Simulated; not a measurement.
# Eu2Bi4Mg4, PBE: a self-consistent calculation at fixed positions

Program: an electronic-structure code (development build), plane waves with its own PAW datasets. The cell is disordered. It was generated, and needn't be a real material.

## Input

Lengths are in Å, energies in eV and positions fractional. Keys for the starting density, mixing and convergence are left out.

```yaml
crystal:
  lattice:
    - [7.086322, 1.445641, -0.809131]
    - [-0.414539, 5.671721, 1.040933]
    - [-0.223605, -0.364379, 7.682356]
  atoms:
    - { symbol: Eu, position: [0.013929, 0.594268, 0.905654] }
    - { symbol: Eu, position: [0.626878, 0.958557, 0.580905] }
    - { symbol: Bi, position: [0.58167, 0.418747, 0.812298] }
    - { symbol: Bi, position: [0.653477, 0.915809, 0.030214] }
    - { symbol: Bi, position: [0.354891, 0.213574, 0.176681] }
    - { symbol: Bi, position: [0.15486, 0.489187, 0.519416] }
    - { symbol: Mg, position: [0.015807, 0.9543, 0.275256] }
    - { symbol: Mg, position: [0.752168, 0.402004, 0.222648] }
    - { symbol: Mg, position: [0.264049, 0.06544, 0.811812] }
    - { symbol: Mg, position: [0.401578, 0.690969, 0.268578] }
kpoints:
  mp_grid: { grid: [3, 3, 3], shift: [0.5, 0.0, 0.0] }
magnetization:
  spin_polarized: false
scf:
  occupations: { method: fermi_dirac }
  lower_state_search: "off"
hamiltonian:
  pseudopotentials: { kind: paw }
  xc: pbe
basis:
  ecutwfc: 420
```

## Result

- Free energy: -74801.3086 eV per cell, -7480.1309 eV per atom (its zero depends on the PAW datasets)
- Energy extrapolated to zero smearing: -74800.3445 eV per cell
- Valence electrons: 134
- k-points at the start of the run: 14
- Spin: not polarised

Electrons near each atom are the smooth valence density's integral over a sphere (radii in Å: Eu 1.40, Bi 1.40, Mg 1.40). The spheres may overlap, only waves up to 11 Å⁻¹ are summed, and the values aren't ionic charges.

| Atom | Electrons |
|---|---|
| Eu 1 | 14.72 |
| Eu 2 | 14.71 |
| Bi 3 | 12.88 |
| Bi 4 | 12.94 |
| Bi 5 | 12.94 |
| Bi 6 | 12.82 |
| Mg 7 | 8.81 |
| Mg 8 | 8.85 |
| Mg 9 | 8.84 |
| Mg 10 | 8.93 |

Long-wave Fourier components of the smooth valence density, as its integral over the cell times exp(-iG·r), in electrons:

| h k l | d, Å | Re | Im |
|---|---|---|---|
| 0 0 1 | 7.518 | 12.8 | -3.52 |
| 1 0 0 | 7.138 | -14.2 | -0.81 |
| 0 1 0 | 5.681 | -1.67 | 0.90 |
| 1 0 -1 | 5.665 | 2.60 | 7.50 |
| 0 1 1 | 4.910 | -1.75 | -6.72 |
| 1 0 1 | 4.795 | -5.53 | 6.18 |
| 1 1 0 | 4.750 | -21.5 | 15.8 |
| 0 1 -1 | 4.231 | -0.33 | 4.13 |
| 1 -1 0 | 4.192 | -7.38 | -2.24 |
| 1 1 1 | 4.050 | -10.8 | -18.1 |
| 1 -1 -1 | 4.041 | -0.32 | -15.4 |
| 1 1 -1 | 3.983 | 1.79 | 9.18 |
| 0 0 2 | 3.759 | -11.8 | 1.07 |
| 1 0 -2 | 3.579 | 0.20 | -8.79 |

This state isn't known to be the ground state.
